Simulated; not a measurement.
# Au4Pt4Hg4, r2SCAN: a self-consistent calculation at fixed positions

Program: an electronic-structure code (development build), plane waves with its own PAW datasets. The cell is a known structure type with other elements put in, at an estimated volume, with no exact symmetry. It was generated, and needn't be a real material.

## Input

Lengths are in Å, energies in eV and positions fractional. Keys for the starting density, mixing and convergence are left out.

```yaml
crystal:
  lattice:
    - [2.14228641, 3.68960869, -0.014877]
    - [-2.11960834, 3.6765158, -0.00715056]
    - [-0.02746764, -0.04521193, 15.23613976]
  atoms:
    - { symbol: Au, position: [0.346935, 0.319128, 0.143658] }
    - { symbol: Au, position: [0.672798, 0.687317, 0.642841] }
    - { symbol: Au, position: [0.337133, 0.33965, 0.353153] }
    - { symbol: Au, position: [0.661567, 0.679354, 0.8542] }
    - { symbol: Pt, position: [0.990062, 0.99379, 0.997072] }
    - { symbol: Pt, position: [0.011866, 0.989355, 0.50122] }
    - { symbol: Hg, position: [0.310871, 0.360635, 0.607839] }
    - { symbol: Hg, position: [0.662052, 0.672548, 0.114907] }
    - { symbol: Hg, position: [0.319978, 0.355437, 0.888446] }
    - { symbol: Hg, position: [0.65483, 0.670344, 0.390732] }
    - { symbol: Pt, position: [0.987247, 0.020153, 0.250964] }
    - { symbol: Pt, position: [0.006193, 0.00214, 0.750543] }
kpoints:
  mp_grid: { grid: [5, 5, 2], shift: [0.5, 0.0, 0.5] }
magnetization:
  spin_polarized: false
scf:
  occupations: { method: fermi_dirac }
  lower_state_search: "off"
hamiltonian:
  pseudopotentials: { kind: paw }
  xc: r2scan
basis:
  ecutwfc: 500
```

## Result

- Free energy: -158106.4149 eV per cell, -13175.5346 eV per atom (its zero depends on the PAW datasets)
- Energy extrapolated to zero smearing: -158106.3507 eV per cell
- Valence electrons: 228
- k-points at the start of the run: 25
- Spin: not polarised

Electrons near each atom are the smooth valence density's integral over a sphere (radii in Å: Au 1.40, Pt 1.40, Hg 1.40). The spheres may overlap, only waves up to 11 Å⁻¹ are summed, and the values aren't ionic charges.

| Atom | Electrons |
|---|---|
| Au 1 | 18.07 |
| Au 2 | 18.04 |
| Au 3 | 18.04 |
| Au 4 | 18.04 |
| Pt 5 | 16.72 |
| Pt 6 | 16.75 |
| Hg 7 | 18.85 |
| Hg 8 | 18.86 |
| Hg 9 | 18.84 |
| Hg 10 | 18.83 |
| Pt 11 | 16.76 |
| Pt 12 | 16.75 |

Long-wave Fourier components of the smooth valence density, as its integral over the cell times exp(-iG·r), in electrons:

| h k l | d, Å | Re | Im |
|---|---|---|---|
| 0 0 1 | 15.236 | -0.77 | -0.12 |
| 0 0 2 | 7.618 | -4.24 | 0.29 |
| 0 0 3 | 5.079 | -2.43 | 2.45 |
| 0 0 4 | 3.809 | -51.6 | -1.12 |
| 1 0 0 | 3.699 | -4.65 | -1.04 |
| 1 1 0 | 3.683 | -5.16 | 2.28 |
| 0 1 0 | 3.679 | -4.87 | 3.54 |
| 1 0 -1 | 3.599 | 1.78 | -2.44 |
| 1 0 1 | 3.589 | -3.53 | 6.03 |
| 1 1 -1 | 3.585 | -3.51 | 2.98 |
| 0 1 1 | 3.576 | -7.89 | -2.31 |
| 0 1 -1 | 3.576 | 10.3 | -1.01 |
| 1 1 1 | 3.575 | 3.82 | -0.18 |
| 1 0 -2 | 3.335 | 1.04 | -0.98 |

This state isn't known to be the ground state.
